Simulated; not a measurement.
# Sb2K2F12, a composed functional: a self-consistent calculation at fixed positions

Program: an electronic-structure code (development build), plane waves with its own PAW datasets. The cell is a known structure type with other elements put in, at an estimated volume. It was generated, and needn't be a real material.

## Input

Lengths are in Å, energies in eV and positions fractional. Keys for the starting density, mixing and convergence are left out.

```yaml
crystal:
  lattice:
    - [5.263501, 0.0, 0.0]
    - [0.0, 5.263501, 0.0]
    - [0.0, 0.0, 10.099743]
  atoms:
    - { symbol: Sb, position: [0.0, 0.0, 0.25] }
    - { symbol: Sb, position: [0.0, 0.0, 0.75] }
    - { symbol: K, position: [0.5, 0.5, 0.0] }
    - { symbol: K, position: [0.5, 0.5, 0.5] }
    - { symbol: F, position: [0.29, 0.71, 0.25] }
    - { symbol: F, position: [0.71, 0.71, 0.75] }
    - { symbol: F, position: [0.71, 0.29, 0.25] }
    - { symbol: F, position: [0.29, 0.29, 0.75] }
    - { symbol: F, position: [0.28, 0.13, 0.11] }
    - { symbol: F, position: [0.13, 0.72, 0.89] }
    - { symbol: F, position: [0.72, 0.87, 0.11] }
    - { symbol: F, position: [0.87, 0.28, 0.89] }
    - { symbol: F, position: [0.72, 0.13, 0.61] }
    - { symbol: F, position: [0.87, 0.72, 0.39] }
    - { symbol: F, position: [0.28, 0.87, 0.61] }
    - { symbol: F, position: [0.13, 0.28, 0.39] }
kpoints:
  mp_grid: { grid: [4, 4, 2], shift: [0.5, 0.5, 0.5] }
magnetization:
  spin_polarized: false
scf:
  occupations: { method: gaussian, width: 0.079 }
  lower_state_search: "off"
hamiltonian:
  pseudopotentials: { kind: paw }
  xc:
    exchange: { pbe: { weight: 1.0, kappa: 0.962, mu: 0.1632 } }
    correlation: pbe
basis:
  ecutwfc: 420
```

## Result

- Free energy: -25562.7661 eV per cell, -1597.6729 eV per atom (its zero depends on the PAW datasets)
- Energy extrapolated to zero smearing: -25562.7661 eV per cell
- Valence electrons: 132
- k-points at the start of the run: 3
- Spin: not polarised

Electrons near each atom are the smooth valence density's integral over a sphere (radii in Å: Sb 1.40, K 1.40, F 0.96). The spheres may overlap, only waves up to 11 Å⁻¹ are summed, and the values aren't ionic charges.

| Atom | Electrons |
|---|---|
| Sb 1 | 12.73 |
| Sb 2 | 12.73 |
| K 3 | 7.85 |
| K 4 | 7.85 |
| F 5 | 6.59 |
| F 6 | 6.59 |
| F 7 | 6.59 |
| F 8 | 6.59 |
| F 9 | 6.60 |
| F 10 | 6.60 |
| F 11 | 6.60 |
| F 12 | 6.60 |
| F 13 | 6.60 |
| F 14 | 6.60 |
| F 15 | 6.60 |
| F 16 | 6.60 |

Long-wave Fourier components of the smooth valence density, as its integral over the cell times exp(-iG·r), in electrons:

| h k l | d, Å | Re | Im |
|---|---|---|---|
| 0 1 0 | 5.263 | 15.7 | 0.00 |
| 1 0 0 | 5.263 | 15.7 | 0.00 |
| 0 0 2 | 5.050 | -25.4 | 0.00 |
| 1 1 0 | 3.722 | 27.1 | 0.00 |
| 1 -1 0 | 3.722 | 27.1 | 0.00 |
| 0 1 2 | 3.644 | -23.2 | -20.5 |
| 0 1 -2 | 3.644 | -23.2 | 20.5 |
| 1 0 2 | 3.644 | -23.2 | 20.5 |
| 1 0 -2 | 3.644 | -23.2 | -20.5 |
| 1 1 1 | 3.492 | 0.00 | -0.59 |
| 1 1 -1 | 3.492 | 0.00 | 0.59 |
| 1 -1 1 | 3.492 | 0.00 | 0.59 |
| 1 -1 -1 | 3.492 | 0.00 | -0.59 |
| 1 1 2 | 2.996 | -9.30 | 0.00 |

This state isn't known to be the ground state.
